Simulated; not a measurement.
# Pb3Lu, r2SCAN0: a self-consistent calculation at fixed positions

Program: an electronic-structure code (development build), plane waves with its own PAW datasets. The cell matches entry 1522521 of the Crystallography Open Database, at 1.033 times its volume per atom.

## Input

Lengths are in Å, energies in eV and positions fractional. Keys for the starting density, mixing and convergence are left out.

```yaml
crystal:
  lattice:
    - [4.838503, 0.0, 0.0]
    - [0.0, 4.838503, 0.0]
    - [0.0, 0.0, 4.838503]
  atoms:
    - { symbol: Pb, position: [0.0, 0.5, 0.5] }
    - { symbol: Pb, position: [0.5, 0.0, 0.5] }
    - { symbol: Pb, position: [0.5, 0.5, 0.0] }
    - { symbol: Lu, position: [0.0, 0.0, 0.0] }
kpoints:
  mp_grid: { grid: [2, 2, 2], shift: [0, 0, 0] }
magnetization:
  spin_polarized: false
scf:
  occupations: { method: fermi_dirac }
hamiltonian:
  pseudopotentials: { kind: paw }
  xc: r2scan0
basis:
  ecutwfc: 500
```

## Result

The hybrid ran on the mesh above. Its free energy and density were then corrected to a 4×4×4 mesh, by adding the change that an r2SCAN run showed between the two meshes.

- Free energy: -50494.8835 eV per cell, -12623.7209 eV per atom (its zero depends on the PAW datasets)
- Valence electrons: 67
- k-points at the start of the run: 4
- Spin: not polarised

Electrons near each atom are the smooth valence density's integral over a sphere (radii in Å: Pb 1.40, Lu 1.40). The spheres may overlap, only waves up to 11 Å⁻¹ are summed, and the values aren't ionic charges.

| Atom | Electrons |
|---|---|
| Pb 1 | 12.06 |
| Pb 2 | 12.06 |
| Pb 3 | 12.06 |
| Lu 4 | 22.65 |

Long-wave Fourier components of the smooth valence density, as its integral over the cell times exp(-iG·r), in electrons:

| h k l | d, Å | Re | Im |
|---|---|---|---|
| 0 0 1 | 4.838 | 10.3 | 0.00 |
| 0 1 0 | 4.838 | 10.3 | 0.00 |
| 1 0 0 | 4.838 | 10.3 | 0.00 |
| 0 1 1 | 3.421 | 9.72 | 0.00 |
| 0 1 -1 | 3.421 | 9.72 | 0.00 |
| 1 0 1 | 3.421 | 9.72 | 0.00 |
| 1 0 -1 | 3.421 | 9.72 | 0.00 |
| 1 1 0 | 3.421 | 9.72 | 0.00 |
| 1 -1 0 | 3.421 | 9.72 | 0.00 |
| 1 1 1 | 2.793 | 37.1 | 0.00 |
| 1 1 -1 | 2.793 | 37.1 | 0.00 |
| 1 -1 1 | 2.793 | 37.1 | 0.00 |
| 1 -1 -1 | 2.793 | 37.1 | 0.00 |
| 0 0 2 | 2.419 | 32.1 | 0.00 |

This state isn't known to be the ground state.
